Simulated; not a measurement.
# Li2N2B2, PBE: a self-consistent calculation at fixed positions

Program: an electronic-structure code (development build), plane waves with its own PAW datasets. The cell is a known structure type with other elements put in, at an estimated volume. It was generated, and needn't be a real material.

## Input

Lengths are in Å, energies in eV and positions fractional. Keys for the starting density, mixing and convergence are left out.

```yaml
crystal:
  lattice:
    - [3.215769, 0.0, 0.0]
    - [0.0, 2.797781, 0.0]
    - [0.0, 0.0, 6.79796]
  atoms:
    - { symbol: Li, position: [0.0, 0.5, 0.095] }
    - { symbol: Li, position: [0.5, 0.0, 0.905] }
    - { symbol: "N", position: [0.0, 0.0, 0.965] }
    - { symbol: "N", position: [0.5, 0.5, 0.035] }
    - { symbol: B, position: [0.0, 0.0, 0.35] }
    - { symbol: B, position: [0.5, 0.5, 0.65] }
kpoints:
  mp_grid: { grid: [6, 6, 3], shift: [0.0, 0.5, 0.5] }
magnetization:
  spin_polarized: false
scf:
  occupations: { method: cold, width: 0.1495 }
  lower_state_search: "off"
hamiltonian:
  pseudopotentials: { kind: paw }
  xc: pbe
basis:
  ecutwfc: 420
```

## Result

- Free energy: -1474.1733 eV per cell, -245.6956 eV per atom (its zero depends on the PAW datasets)
- Energy extrapolated to zero smearing: -1474.1729 eV per cell
- Valence electrons: 22
- k-points at the start of the run: 24
- Spin: not polarised

Electrons near each atom are the smooth valence density's integral over a sphere (radii in Å: Li 1.40, N 1.02, B 1.15). The spheres may overlap, only waves up to 11 Å⁻¹ are summed, and the values aren't ionic charges.

| Atom | Electrons |
|---|---|
| Li 1 | 6.70 |
| Li 2 | 6.70 |
| N 3 | 4.66 |
| N 4 | 4.66 |
| B 5 | 1.95 |
| B 6 | 1.95 |

Long-wave Fourier components of the smooth valence density, as its integral over the cell times exp(-iG·r), in electrons:

| h k l | d, Å | Re | Im |
|---|---|---|---|
| 0 0 1 | 6.798 | 10.6 | 0.00 |
| 0 0 2 | 3.399 | 7.25 | 0.00 |
| 1 0 1 | 2.907 | 0.00 | -2.46 |
| 1 0 -1 | 2.907 | 0.00 | 2.46 |
| 0 1 1 | 2.587 | 0.00 | 1.99 |
| 0 1 -1 | 2.587 | 0.00 | -1.99 |
| 1 0 2 | 2.336 | 0.00 | 0.31 |
| 1 0 -2 | 2.336 | 0.00 | -0.31 |
| 0 0 3 | 2.266 | 4.21 | 0.00 |
| 0 1 2 | 2.160 | 0.00 | 5.69 |
| 0 1 -2 | 2.160 | 0.00 | -5.69 |
| 1 1 0 | 2.111 | 2.23 | 0.00 |
| 1 -1 0 | 2.111 | 2.23 | 0.00 |
| 1 1 1 | 2.016 | 1.13 | 0.00 |

This state isn't known to be the ground state.
